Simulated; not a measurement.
# Mg2Si4Dy4, PBE +U: a self-consistent calculation at fixed positions

Program: an electronic-structure code (development build), plane waves with its own PAW datasets. The cell is a crystal's, with a point defect. It was generated, and needn't be a real material.

## Input

Lengths are in Å, energies in eV and positions fractional. Keys for the starting density, mixing and convergence are left out.

```yaml
crystal:
  lattice:
    - [7.480527, 0.153612, 0.013458]
    - [0.153612, 7.063958, 0.177486]
    - [0.007901, 0.104194, 4.25077]
  atoms:
    - { symbol: Mg, position: [0.00284, 0.000498, 0.012509] }
    - { symbol: Si, position: [0.500778, 0.49741, 0.999647] }
    - { symbol: Dy, position: [0.195033, 0.684085, 0.522159] }
    - { symbol: Dy, position: [0.32116, 0.183414, 0.479624] }
    - { symbol: Dy, position: [0.804629, 0.295216, 0.513513] }
    - { symbol: Dy, position: [0.673499, 0.847173, 0.481184] }
    - { symbol: Si, position: [0.383889, 0.889265, 0.99044] }
    - { symbol: Si, position: [0.108442, 0.391939, 0.989097] }
    - { symbol: Si, position: [0.620456, 0.121235, 0.021321] }
    - { symbol: Mg, position: [0.884167, 0.625123, 0.988149] }
kpoints:
  mp_grid: { grid: [3, 3, 4], shift: [0.5, 0.5, 0.5] }
magnetization:
  spin_polarized: false
scf:
  occupations: { method: fermi_dirac }
hamiltonian:
  pseudopotentials: { kind: paw }
  xc: pbe
  hubbard:
    projectors: all-electron-ortho-atomic
    sites: [{ species: Dy, l: f, u: 4.73, j: 0.73 }]
basis:
  ecutwfc: 420
```

## Result

- Free energy: -48793.7548 eV per cell, -4879.3755 eV per atom (its zero depends on the PAW datasets)
- Energy extrapolated to zero smearing: -48793.5396 eV per cell
- Valence electrons: 116
- k-points at the start of the run: 18
- Spin: not polarised

Electrons near each atom are the smooth valence density's integral over a sphere (radii in Å: Mg 1.40, Si 1.40, Dy 1.40). The spheres may overlap, only waves up to 11 Å⁻¹ are summed, and the values aren't ionic charges.

| Atom | Electrons |
|---|---|
| Mg 1 | 8.97 |
| Si 2 | 2.95 |
| Dy 3 | 17.90 |
| Dy 4 | 17.90 |
| Dy 5 | 17.92 |
| Dy 6 | 17.96 |
| Si 7 | 3.34 |
| Si 8 | 3.33 |
| Si 9 | 3.45 |
| Mg 10 | 9.25 |

Eigenvalues of the Hubbard occupation matrices (for one spin):

- Dy 3 4f: 0.00 0.01 0.82 0.99 0.99 1.00 1.00
- Dy 4 4f: 0.01 0.01 0.81 0.99 0.99 1.00 1.00
- Dy 5 4f: 0.01 0.01 0.83 0.99 0.99 1.00 1.00
- Dy 6 4f: 0.00 0.01 0.83 0.99 0.99 1.00 1.00

Long-wave Fourier components of the smooth valence density, as its integral over the cell times exp(-iG·r), in electrons:

| h k l | d, Å | Re | Im |
|---|---|---|---|
| 1 0 0 | 7.475 | 6.61 | 3.73 |
| 0 1 0 | 7.053 | 7.15 | 1.73 |
| 1 1 0 | 5.241 | -8.25 | 4.77 |
| 1 -1 0 | 5.025 | -9.82 | -2.07 |
| 0 0 1 | 4.247 | -36.5 | -0.39 |
| 2 0 0 | 3.738 | -28.6 | 4.95 |
| 0 1 1 | 3.720 | -4.05 | 2.16 |
| 1 0 1 | 3.696 | 14.3 | 6.73 |
| 1 0 -1 | 3.689 | 13.3 | 1.35 |
| 0 1 -1 | 3.561 | -0.92 | 10.3 |
| 0 2 0 | 3.526 | -25.5 | -6.00 |
| 1 1 1 | 3.363 | 5.68 | 1.23 |
| 2 1 0 | 3.362 | 31.4 | -2.87 |
| 1 -1 -1 | 3.299 | 16.7 | -4.19 |

This state isn't known to be the ground state.
